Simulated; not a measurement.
# Ni2H2Tl, PBEsol: a self-consistent calculation at fixed positions

Program: an electronic-structure code (development build), plane waves with its own PAW datasets. The cell is a known structure type with other elements put in, then strained and with its atoms displaced. It was generated, and needn't be a real material.

## Input

Lengths are in Å, energies in eV and positions fractional. Keys for the starting density, mixing and convergence are left out.

```yaml
crystal:
  lattice:
    - [-0.013128, 3.124019, -0.05802]
    - [3.371501, -0.013128, 0.042287]
    - [1.605846, 1.656073, -5.578894]
  atoms:
    - { symbol: Ni, position: [0.740392, 0.287945, 0.478584] }
    - { symbol: Ni, position: [0.230765, 0.766742, 0.448201] }
    - { symbol: H, position: [0.359004, 0.420133, 0.265399] }
    - { symbol: H, position: [0.596322, 0.561066, 0.677387] }
    - { symbol: Tl, position: [0.958815, 0.027176, 0.99949] }
kpoints:
  mp_grid: { grid: [6, 6, 3], shift: [0.5, 0.0, 0.5] }
magnetization:
  spin_polarized: false
scf:
  occupations: { method: fermi_dirac }
  lower_state_search: "off"
hamiltonian:
  pseudopotentials: { kind: paw }
  xc: pbesol
basis:
  ecutwfc: 420
```

## Result

- Free energy: -22935.2027 eV per cell, -4587.0405 eV per atom (its zero depends on the PAW datasets)
- Energy extrapolated to zero smearing: -22935.1453 eV per cell
- Valence electrons: 51
- k-points at the start of the run: 54
- Spin: not polarised

Electrons near each atom are the smooth valence density's integral over a sphere (radii in Å: Ni 1.38, H 0.66, Tl 1.40). The spheres may overlap, only waves up to 11 Å⁻¹ are summed, and the values aren't ionic charges.

| Atom | Electrons |
|---|---|
| Ni 1 | 17.95 |
| Ni 2 | 17.91 |
| H 3 | 0.59 |
| H 4 | 0.59 |
| Tl 5 | 11.26 |

Long-wave Fourier components of the smooth valence density, as its integral over the cell times exp(-iG·r), in electrons:

| h k l | d, Å | Re | Im |
|---|---|---|---|
| 0 0 1 | 5.567 | -21.8 | -7.51 |
| 0 1 0 | 3.249 | 4.30 | -1.01 |
| 0 1 1 | 3.203 | 11.7 | -1.02 |
| 1 0 1 | 3.035 | 2.94 | 0.54 |
| 1 0 0 | 2.978 | 6.53 | 1.70 |
| 0 0 2 | 2.783 | 28.4 | 11.1 |
| 0 1 -1 | 2.527 | 5.59 | -0.79 |
| 0 1 2 | 2.464 | 0.26 | -2.23 |
| 1 0 2 | 2.433 | 10.5 | 4.66 |
| 1 0 -1 | 2.348 | 7.21 | 1.01 |
| 1 -1 0 | 2.299 | -17.1 | -3.94 |
| 1 1 1 | 2.282 | -17.0 | -2.64 |
| 1 -1 1 | 2.159 | 23.5 | 12.4 |
| 1 1 2 | 2.119 | 23.1 | 7.80 |

This state isn't known to be the ground state.
